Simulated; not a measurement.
# BiAgSn2Cl6, r2SCAN: a self-consistent calculation at fixed positions

Program: an electronic-structure code (development build), plane waves with its own PAW datasets. The cell is a known structure type with other elements put in, at an estimated volume. It was generated, and needn't be a real material.

## Input

Lengths are in Å, energies in eV and positions fractional. Keys for the starting density, mixing and convergence are left out.

```yaml
crystal:
  lattice:
    - [0.0, 5.093723, 5.093723]
    - [5.093723, 0.0, 5.093723]
    - [5.093723, 5.093723, 0.0]
  atoms:
    - { symbol: Bi, position: [0.0, 0.0, 0.0] }
    - { symbol: Ag, position: [0.5, 0.5, 0.5] }
    - { symbol: Sn, position: [0.25, 0.25, 0.25] }
    - { symbol: Sn, position: [0.75, 0.75, 0.75] }
    - { symbol: Cl, position: [0.25055, 0.74945, 0.25055] }
    - { symbol: Cl, position: [0.25055, 0.74945, 0.74945] }
    - { symbol: Cl, position: [0.74945, 0.25055, 0.74945] }
    - { symbol: Cl, position: [0.74945, 0.25055, 0.25055] }
    - { symbol: Cl, position: [0.25055, 0.25055, 0.74945] }
    - { symbol: Cl, position: [0.74945, 0.74945, 0.25055] }
kpoints:
  mp_grid: { grid: [3, 3, 3], shift: [0.0, 0.0, 0.0] }
magnetization:
  spin_polarized: false
scf:
  occupations: { method: fermi_dirac }
  lower_state_search: "off"
hamiltonian:
  pseudopotentials: { kind: paw }
  xc: r2scan
basis:
  ecutwfc: 500
```

## Result

- Free energy: -38597.6043 eV per cell, -3859.7604 eV per atom (its zero depends on the PAW datasets)
- Energy extrapolated to zero smearing: -38597.4731 eV per cell
- Valence electrons: 104
- k-points at the start of the run: 4
- Spin: not polarised

Electrons near each atom are the smooth valence density's integral over a sphere (radii in Å: Bi 1.40, Ag 1.40, Sn 1.40, Cl 1.28). The spheres may overlap, only waves up to 11 Å⁻¹ are summed, and the values aren't ionic charges.

| Atom | Electrons |
|---|---|
| Bi 1 | 12.81 |
| Ag 2 | 18.10 |
| Sn 3 | 11.82 |
| Sn 4 | 11.82 |
| Cl 5 | 6.27 |
| Cl 6 | 6.27 |
| Cl 7 | 6.27 |
| Cl 8 | 6.27 |
| Cl 9 | 6.27 |
| Cl 10 | 6.27 |

Long-wave Fourier components of the smooth valence density, as its integral over the cell times exp(-iG·r), in electrons:

| h k l | d, Å | Re | Im |
|---|---|---|---|
| 0 0 1 | 5.882 | -4.80 | 0.00 |
| 0 1 0 | 5.882 | -4.80 | 0.00 |
| 1 0 0 | 5.882 | -4.80 | 0.00 |
| 1 1 1 | 5.882 | -4.80 | 0.00 |
| 0 1 1 | 5.094 | 16.7 | 0.00 |
| 1 0 1 | 5.094 | 16.7 | 0.00 |
| 1 1 0 | 5.094 | 16.7 | 0.00 |
| 1 2 1 | 3.602 | 33.0 | 0.00 |
| 2 1 1 | 3.602 | 33.0 | 0.00 |
| 0 1 -1 | 3.602 | 33.0 | 0.00 |
| 1 0 -1 | 3.602 | 33.0 | 0.00 |
| 1 1 2 | 3.602 | 33.0 | 0.00 |
| 1 -1 0 | 3.602 | 33.0 | 0.00 |
| 0 1 2 | 3.072 | -4.83 | 0.00 |

This state isn't known to be the ground state.
